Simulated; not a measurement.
# Ti2Mn4O8, PBE +U: a self-consistent calculation at fixed positions

Program: an electronic-structure code (development build), plane waves with its own PAW datasets. The cell is a known structure type with other elements put in, at an estimated volume. It was generated, and needn't be a real material.

## Input

Lengths are in Å, energies in eV and positions fractional. Keys for the starting density, mixing and convergence are left out.

```yaml
crystal:
  lattice:
    - [0.0, 4.19593028, 4.19593028]
    - [4.19593028, 0.0, 4.19593028]
    - [4.19593028, 4.19593028, 0.0]
  atoms:
    - { symbol: Ti, position: [0.125, 0.125, 0.125], spin: 1.0 }
    - { symbol: Ti, position: [0.875, 0.875, 0.875], spin: 1.0 }
    - { symbol: Mn, position: [0.5, 0.5, 0.5], spin: 4.5 }
    - { symbol: Mn, position: [0.0, 0.5, 0.5], spin: 4.5 }
    - { symbol: Mn, position: [0.5, 0.5, 0.0], spin: 4.5 }
    - { symbol: Mn, position: [0.5, 0.0, 0.5], spin: 4.5 }
    - { symbol: O, position: [0.2622, 0.2622, 0.2622], spin: 0.0 }
    - { symbol: O, position: [0.2866, 0.7378, 0.7378], spin: 0.0 }
    - { symbol: O, position: [0.2622, 0.2622, 0.7134], spin: 0.0 }
    - { symbol: O, position: [0.7378, 0.2866, 0.7378], spin: 0.0 }
    - { symbol: O, position: [0.7134, 0.2622, 0.2622], spin: 0.0 }
    - { symbol: O, position: [0.7378, 0.7378, 0.7378], spin: 0.0 }
    - { symbol: O, position: [0.2622, 0.7134, 0.2622], spin: 0.0 }
    - { symbol: O, position: [0.7378, 0.7378, 0.2866], spin: 0.0 }
kpoints:
  mp_grid: { grid: [4, 4, 4], shift: [0.0, 0.0, 0.0] }
magnetization:
  spin_polarized: true
scf:
  occupations: { method: fermi_dirac, width: 0.051 }
hamiltonian:
  pseudopotentials: { kind: paw }
  xc: pbe
  hubbard:
    projectors: atomic
    sites:
      - { species: Mn, l: d, u_eff: 6.32 }
      - { species: Ti, l: d, u_eff: 1.69 }
total_charge: -1
basis:
  ecutwfc: 420
```

## Result

- Free energy: -25113.2465 eV per cell, -1793.8033 eV per atom (its zero depends on the PAW datasets)
- Energy extrapolated to zero smearing: -25113.2300 eV per cell
- Valence electrons: 133
- k-points at the start of the run: 36 (the crystal's symmetry wasn't imposed)
- Spin: collinear
- Total spin moment of the cell: about 21.0 μB

Electrons near each atom are the smooth valence density's integral over a sphere (radii in Å: Ti 1.40, Mn 1.40, O 0.95). The spheres may overlap, only waves up to 11 Å⁻¹ are summed, and the values aren't ionic charges. The spin moments are the program's own, from other spheres that don't overlap.

| Atom | Electrons | Spin moment, μB |
|---|---|---|
| Ti 1 | 11.40 | 0.78 |
| Ti 2 | 11.40 | 0.78 |
| Mn 3 | 15.17 | 3.95 |
| Mn 4 | 15.17 | 3.95 |
| Mn 5 | 15.17 | 3.95 |
| Mn 6 | 15.17 | 3.95 |
| O 7 | 5.84 | 0.00 |
| O 8 | 5.84 | 0.00 |
| O 9 | 5.84 | 0.00 |
| O 10 | 5.84 | 0.00 |
| O 11 | 5.84 | 0.00 |
| O 12 | 5.84 | 0.00 |
| O 13 | 5.84 | 0.00 |
| O 14 | 5.84 | 0.00 |

Long-wave Fourier components of the smooth valence density, as its integral over the cell times exp(-iG·r), in electrons:

| h k l | d, Å | Re | Im |
|---|---|---|---|
| 0 0 1 | 4.845 | -16.9 | 0.00 |
| 0 1 0 | 4.845 | -16.9 | 0.00 |
| 1 0 0 | 4.845 | -16.9 | 0.00 |
| 1 1 1 | 4.845 | 16.9 | 0.00 |
| 0 1 -1 | 2.967 | 15.2 | 0.00 |
| 1 0 -1 | 2.967 | 15.2 | 0.00 |
| 1 1 2 | 2.967 | -15.1 | 0.00 |
| 1 -1 0 | 2.967 | 15.1 | 0.00 |
| 1 2 1 | 2.967 | -15.2 | 0.00 |
| 2 1 1 | 2.967 | -15.2 | 0.00 |
| 0 1 2 | 2.530 | -26.3 | 0.00 |
| 0 2 1 | 2.530 | -26.3 | 0.00 |
| 1 0 2 | 2.530 | -26.3 | 0.00 |
| 1 1 -1 | 2.530 | 26.4 | 0.00 |

This state isn't known to be the ground state.
